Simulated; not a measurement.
# Br6TeK2Cl, a composed functional: a self-consistent calculation at fixed positions

Program: an electronic-structure code (development build), plane waves with its own PAW datasets. The cell is a crystal's, with a point defect. It was generated, and needn't be a real material.

## Input

Lengths are in Å, energies in eV and positions fractional. Keys for the starting density, mixing and convergence are left out.

```yaml
crystal:
  lattice:
    - [0.084162, 5.371903, 5.201201]
    - [5.430022, 0.007923, 5.277441]
    - [5.468479, 5.4866, -0.030534]
  atoms:
    - { symbol: Br, position: [0.760499, 0.244596, 0.24859] }
    - { symbol: Br, position: [0.245641, 0.765935, 0.24575] }
    - { symbol: Br, position: [0.250426, 0.751051, 0.744311] }
    - { symbol: Br, position: [0.750231, 0.244195, 0.757052] }
    - { symbol: Br, position: [0.245812, 0.235896, 0.75271] }
    - { symbol: Br, position: [0.748732, 0.764562, 0.240493] }
    - { symbol: Te, position: [0.00343, 0.00865, 0.988318] }
    - { symbol: K, position: [0.246846, 0.247488, 0.246749] }
    - { symbol: K, position: [0.749942, 0.749704, 0.745239] }
    - { symbol: Cl, position: [0.522334, 0.493697, 0.453564] }
kpoints:
  mp_grid: { grid: [3, 3, 3], shift: [0.0, 0.5, 0.0] }
magnetization:
  spin_polarized: false
scf:
  occupations: { method: fermi_dirac }
  lower_state_search: "off"
hamiltonian:
  pseudopotentials: { kind: paw }
  xc: { exchange: r2scan, correlation: pbe }
total_charge: 2
basis:
  ecutwfc: 500
```

## Result

- Free energy: -27932.9088 eV per cell, -2793.2909 eV per atom (its zero depends on the PAW datasets)
- Energy extrapolated to zero smearing: -27932.8491 eV per cell
- Valence electrons: 81
- k-points at the start of the run: 14
- Spin: not polarised

Electrons near each atom are the smooth valence density's integral over a sphere (radii in Å: Br 1.40, Te 1.40, K 1.40, Cl 1.28). The spheres may overlap, only waves up to 11 Å⁻¹ are summed, and the values aren't ionic charges.

| Atom | Electrons |
|---|---|
| Br 1 | 6.00 |
| Br 2 | 5.97 |
| Br 3 | 5.95 |
| Br 4 | 5.99 |
| Br 5 | 6.06 |
| Br 6 | 6.00 |
| Te 7 | 13.86 |
| K 8 | 7.76 |
| K 9 | 7.76 |
| Cl 10 | 6.05 |

Long-wave Fourier components of the smooth valence density, as its integral over the cell times exp(-iG·r), in electrons:

| h k l | d, Å | Re | Im |
|---|---|---|---|
| 0 0 1 | 6.259 | 8.55 | -0.65 |
| 1 1 1 | 6.211 | 7.83 | -1.04 |
| 0 1 0 | 6.203 | 9.82 | -0.92 |
| 1 0 0 | 6.085 | 8.49 | 0.49 |
| 1 0 1 | 5.423 | 14.5 | 1.23 |
| 0 1 1 | 5.406 | 14.3 | 0.94 |
| 1 1 0 | 5.254 | 14.4 | -2.36 |
| 1 1 2 | 3.873 | 18.7 | 4.27 |
| 0 1 -1 | 3.812 | 19.0 | -2.38 |
| 1 -1 0 | 3.786 | 19.1 | -0.24 |
| 1 2 1 | 3.784 | 19.0 | 0.15 |
| 1 0 -1 | 3.751 | 18.6 | -2.37 |
| 2 1 1 | 3.736 | 19.0 | 0.05 |
| 1 0 2 | 3.296 | 5.85 | -0.36 |

This state isn't known to be the ground state.
